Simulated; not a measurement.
# Ni2F6Cs2, r2SCAN: a self-consistent calculation at fixed positions

Program: an electronic-structure code (development build), plane waves with its own PAW datasets. The cell is a known structure type with other elements put in, at an estimated volume. It was generated, and needn't be a real material.

## Input

Lengths are in Å, energies in eV and positions fractional. Keys for the starting density, mixing and convergence are left out.

```yaml
crystal:
  lattice:
    - [0.0, 4.01621983, 4.01621983]
    - [4.01621983, 0.0, 4.01621983]
    - [4.01621983, 4.01621983, 0.0]
  atoms:
    - { symbol: Ni, position: [0.0, 0.0, 0.0], spin: 2.0 }
    - { symbol: Ni, position: [0.5, 0.5, 0.5], spin: -2.0 }
    - { symbol: F, position: [0.75, 0.25, 0.25] }
    - { symbol: F, position: [0.25, 0.75, 0.75] }
    - { symbol: F, position: [0.25, 0.75, 0.25] }
    - { symbol: F, position: [0.75, 0.25, 0.75] }
    - { symbol: F, position: [0.25, 0.25, 0.75] }
    - { symbol: F, position: [0.75, 0.75, 0.25] }
    - { symbol: Cs, position: [0.25, 0.25, 0.25] }
    - { symbol: Cs, position: [0.75, 0.75, 0.75] }
kpoints:
  mp_grid: { grid: [4, 4, 4], shift: [0.0, 0.0, 0.0] }
magnetization:
  spin_polarized: true
scf:
  occupations: { method: fermi_dirac }
hamiltonian:
  pseudopotentials: { kind: paw }
  xc: r2scan
basis:
  ecutwfc: 500
```

## Result

- Free energy: -27928.3129 eV per cell, -2792.8313 eV per atom (its zero depends on the PAW datasets)
- Energy extrapolated to zero smearing: -27928.3129 eV per cell
- Valence electrons: 96
- k-points at the start of the run: 8
- Spin: collinear
- Total spin moment of the cell: about 0.0 μB

Electrons near each atom are the smooth valence density's integral over a sphere (radii in Å: Ni 1.38, F 0.96, Cs 1.40). The spheres may overlap, only waves up to 11 Å⁻¹ are summed, and the values aren't ionic charges. The spin moments are the program's own, from other spheres that don't overlap.

| Atom | Electrons | Spin moment, μB |
|---|---|---|
| Ni 1 | 17.58 | 1.68 |
| Ni 2 | 17.58 | -1.68 |
| F 3 | 6.79 | 0.00 |
| F 4 | 6.79 | 0.00 |
| F 5 | 6.79 | 0.00 |
| F 6 | 6.79 | 0.00 |
| F 7 | 6.79 | 0.00 |
| F 8 | 6.79 | 0.00 |
| Cs 9 | 6.75 | 0.00 |
| Cs 10 | 6.75 | 0.00 |

Long-wave Fourier components of the smooth valence density, as the integral over the cell of the density times exp(-iG·r), in electrons:

| h k l | d, Å | Re | Im |
|---|---|---|---|
| 0 1 1 | 4.016 | 32.6 | 0.00 |
| 1 0 1 | 4.016 | 32.6 | 0.00 |
| 1 1 0 | 4.016 | 32.6 | 0.00 |
| 0 1 -1 | 2.840 | 20.7 | 0.00 |
| 1 0 -1 | 2.840 | 20.7 | 0.00 |
| 1 1 2 | 2.840 | 20.7 | 0.00 |
| 1 2 1 | 2.840 | 20.7 | 0.00 |
| 1 -1 0 | 2.840 | 20.7 | 0.00 |
| 2 1 1 | 2.840 | 20.7 | 0.00 |
| 0 0 2 | 2.319 | -7.24 | 0.00 |
| 0 2 0 | 2.319 | -7.24 | 0.00 |
| 2 0 0 | 2.319 | -7.24 | 0.00 |
| 2 2 2 | 2.319 | -7.24 | 0.00 |
| 0 2 2 | 2.008 | 46.5 | 0.00 |

This state isn't known to be the ground state.
